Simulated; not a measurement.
# Ba2S6Ta2, a composed functional: a self-consistent calculation at fixed positions

Program: an electronic-structure code (development build), plane waves with its own PAW datasets. The cell is strained, with displaced atoms. It was generated, and needn't be a real material.

## Input

Lengths are in Å, energies in eV and positions fractional. Keys for the starting density, mixing and convergence are left out.

```yaml
crystal:
  lattice:
    - [6.959069, 0.038092, -0.044106]
    - [-3.446546, 5.962096, -0.038689]
    - [-0.037007, -0.058849, 5.738698]
  atoms:
    - { symbol: Ba, position: [0.313596, 0.654254, 0.738673] }
    - { symbol: Ba, position: [0.666478, 0.337188, 0.266749] }
    - { symbol: S, position: [0.131755, 0.301958, 0.243805] }
    - { symbol: S, position: [0.841998, 0.159018, 0.739133] }
    - { symbol: S, position: [0.653502, 0.832131, 0.2603] }
    - { symbol: S, position: [0.825648, 0.682705, 0.748809] }
    - { symbol: S, position: [0.17546, 0.840617, 0.246389] }
    - { symbol: S, position: [0.335794, 0.184199, 0.740651] }
    - { symbol: Ta, position: [0.01207, 0.996869, 0.007028] }
    - { symbol: Ta, position: [0.980808, 0.990977, 0.491788] }
kpoints:
  mp_grid: { grid: [2, 2, 2], shift: [0, 0, 0] }
magnetization:
  spin_polarized: false
scf:
  occupations: { method: fermi_dirac }
hamiltonian:
  pseudopotentials: { kind: paw }
  xc: { exchange: pbesol, correlation: pbesol, exx: { coeff: 0.05 } }
basis:
  ecutwfc: 420
```

## Result

The hybrid ran on the mesh above. Its free energy and density were then corrected to a 3×3×3 mesh, by adding the change that a PBEsol run showed between the two meshes.

- Free energy: -36693.7510 eV per cell, -3669.3751 eV per atom (its zero depends on the PAW datasets)
- Valence electrons: 82
- k-points at the start of the run: 8
- Spin: not polarised

Electrons near each atom are the smooth valence density's integral over a sphere (radii in Å: Ba 1.40, S 1.32, Ta 1.40). The spheres may overlap, only waves up to 11 Å⁻¹ are summed, and the values aren't ionic charges.

| Atom | Electrons |
|---|---|
| Ba 1 | 7.28 |
| Ba 2 | 7.28 |
| S 3 | 5.62 |
| S 4 | 5.51 |
| S 5 | 5.42 |
| S 6 | 5.53 |
| S 7 | 5.47 |
| S 8 | 5.38 |
| Ta 9 | 11.54 |
| Ta 10 | 11.59 |

Long-wave Fourier components of the smooth valence density, as its integral over the cell times exp(-iG·r), in electrons:

| h k l | d, Å | Re | Im |
|---|---|---|---|
| 1 0 0 | 6.043 | 20.0 | 0.39 |
| 1 -1 0 | 5.986 | 19.9 | 0.57 |
| 0 1 0 | 5.980 | 19.6 | 0.18 |
| 0 0 1 | 5.737 | -1.92 | -0.95 |
| 1 0 -1 | 4.206 | -2.20 | -1.82 |
| 0 1 -1 | 4.183 | 2.63 | 1.82 |
| 1 -1 -1 | 4.144 | 3.12 | -1.78 |
| 1 -1 1 | 4.141 | -2.45 | -1.11 |
| 1 0 1 | 4.117 | 3.55 | -2.87 |
| 0 1 1 | 4.099 | -2.24 | -1.86 |
| 2 -1 0 | 3.479 | 16.8 | 2.35 |
| 1 1 0 | 3.475 | 17.2 | 0.28 |
| 1 -2 0 | 3.443 | 17.0 | 0.28 |
| 2 0 0 | 3.021 | 2.20 | -0.28 |

This state isn't known to be the ground state.
